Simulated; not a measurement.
# Si2Pd2Sr, HSE06: a self-consistent calculation at fixed positions

Program: an electronic-structure code (development build), plane waves with its own PAW datasets. The cell is a crystal's, with a point defect. It was generated, and needn't be a real material.

## Input

Lengths are in Å, energies in eV and positions fractional. Keys for the starting density, mixing and convergence are left out.

```yaml
crystal:
  lattice:
    - [0.018153, 4.402803, -0.002839]
    - [4.361117, 0.018153, -0.019352]
    - [2.211807, 2.213731, -5.063628]
  atoms:
    - { symbol: Si, position: [0.377475, 0.379226, 0.256767], spin: 0.0 }
    - { symbol: Pd, position: [0.625905, 0.618165, 0.757604], spin: 1.0 }
    - { symbol: Sr, position: [0.987169, 0.999795, 0.011735], spin: 0.0 }
    - { symbol: Si, position: [0.742222, 0.242874, 0.503082], spin: 0.0 }
    - { symbol: Pd, position: [0.254527, 0.753963, 0.501116], spin: 1.0 }
kpoints:
  mp_grid: { grid: [3, 3, 2], shift: [0, 0, 0] }
magnetization:
  spin_polarized: true
scf:
  occupations: { method: fermi_dirac }
hamiltonian:
  pseudopotentials: { kind: paw }
  xc: hse06
basis:
  ecutwfc: 420
```

## Result

The hybrid ran on the mesh above. Its free energy and density were then corrected to a 5×5×4 mesh, by adding the change that a PBE run showed between the two meshes.

- Free energy: -18772.8032 eV per cell, -3754.5606 eV per atom (its zero depends on the PAW datasets)
- Valence electrons: 54
- k-points at the start of the run: 10
- Spin: collinear
- Total spin moment of the cell: about 0.3 μB

Electrons near each atom are the smooth valence density's integral over a sphere (radii in Å: Si 1.40, Pd 1.40, Sr 1.40). The spheres may overlap, only waves up to 11 Å⁻¹ are summed, and the values aren't ionic charges. The spin moments are the program's own, from other spheres that don't overlap.

| Atom | Electrons | Spin moment, μB |
|---|---|---|
| Si 1 | 3.40 | 0.04 |
| Pd 2 | 17.53 | 0.01 |
| Sr 3 | 8.04 | 0.02 |
| Si 4 | 3.28 | 0.06 |
| Pd 5 | 17.47 | 0.04 |

Long-wave Fourier components of the smooth valence density, as its integral over the cell times exp(-iG·r), in electrons:

| h k l | d, Å | Re | Im |
|---|---|---|---|
| 0 0 1 | 5.052 | -10.0 | 12.4 |
| 1 0 1 | 4.038 | -5.08 | 4.19 |
| 1 0 0 | 4.034 | -5.69 | -2.94 |
| 0 1 1 | 4.017 | -5.61 | -20.9 |
| 0 1 0 | 3.991 | -5.15 | 20.2 |
| 1 1 1 | 3.111 | 4.79 | 0.45 |
| 1 -1 0 | 3.086 | 4.69 | -0.16 |
| 0 1 2 | 2.677 | 11.9 | 1.92 |
| 1 0 2 | 2.677 | 10.7 | -18.0 |
| 1 0 -1 | 2.674 | 11.8 | 17.9 |
| 1 1 2 | 2.658 | 15.6 | 8.91 |
| 0 1 -1 | 2.654 | 10.8 | -1.99 |
| 1 1 0 | 2.641 | 15.4 | -9.97 |
| 1 -1 -1 | 2.640 | 14.9 | -9.16 |

This state isn't known to be the ground state.
